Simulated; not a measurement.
# AuSi2, r2SCAN0: a self-consistent calculation at fixed positions

Program: an electronic-structure code (development build), plane waves with its own PAW datasets. The cell is a known structure type with other elements put in, at an estimated volume. It was generated, and needn't be a real material.

## Input

Lengths are in Å, energies in eV and positions fractional. Keys for the starting density, mixing and convergence are left out.

```yaml
crystal:
  lattice:
    - [0.0, 2.870116, 2.870116]
    - [2.870116, 0.0, 2.870116]
    - [2.870116, 2.870116, 0.0]
  atoms:
    - { symbol: Au, position: [0.0, 0.0, 0.0] }
    - { symbol: Si, position: [0.25, 0.25, 0.25] }
    - { symbol: Si, position: [0.75, 0.75, 0.75] }
kpoints:
  mp_grid: { grid: [3, 3, 3], shift: [0, 0, 0] }
magnetization:
  spin_polarized: false
scf:
  occupations: { method: fermi_dirac }
hamiltonian:
  pseudopotentials: { kind: paw }
  xc: r2scan0
basis:
  ecutwfc: 500
```

## Result

The hybrid ran on the mesh above. Its free energy and density were then corrected to a 5×5×5 mesh, by adding the change that an r2SCAN run showed between the two meshes.

- Free energy: -14436.6643 eV per cell, -4812.2214 eV per atom (its zero depends on the PAW datasets)
- Valence electrons: 27
- k-points at the start of the run: 4
- Spin: not polarised

Electrons near each atom are the smooth valence density's integral over a sphere (radii in Å: Au 1.40, Si 1.40). The spheres may overlap, only waves up to 11 Å⁻¹ are summed, and the values aren't ionic charges.

| Atom | Electrons |
|---|---|
| Au 1 | 18.52 |
| Si 2 | 3.58 |
| Si 3 | 3.58 |

Long-wave Fourier components of the smooth valence density, as its integral over the cell times exp(-iG·r), in electrons:

| h k l | d, Å | Re | Im |
|---|---|---|---|
| 0 0 1 | 3.314 | 12.7 | 0.00 |
| 0 1 0 | 3.314 | 12.7 | 0.00 |
| 1 0 0 | 3.314 | 12.7 | 0.00 |
| 1 1 1 | 3.314 | 12.7 | 0.00 |
| 0 1 1 | 2.870 | 9.38 | 0.00 |
| 1 0 1 | 2.870 | 9.38 | 0.00 |
| 1 1 0 | 2.870 | 9.38 | 0.00 |
| 0 1 -1 | 2.030 | 7.18 | 0.00 |
| 1 0 -1 | 2.030 | 7.18 | 0.00 |
| 1 1 2 | 2.030 | 7.18 | 0.00 |
| 1 2 1 | 2.030 | 7.18 | 0.00 |
| 1 -1 0 | 2.030 | 7.18 | 0.00 |
| 2 1 1 | 2.030 | 7.18 | 0.00 |
| 0 1 2 | 1.731 | 5.16 | 0.00 |

This state isn't known to be the ground state.
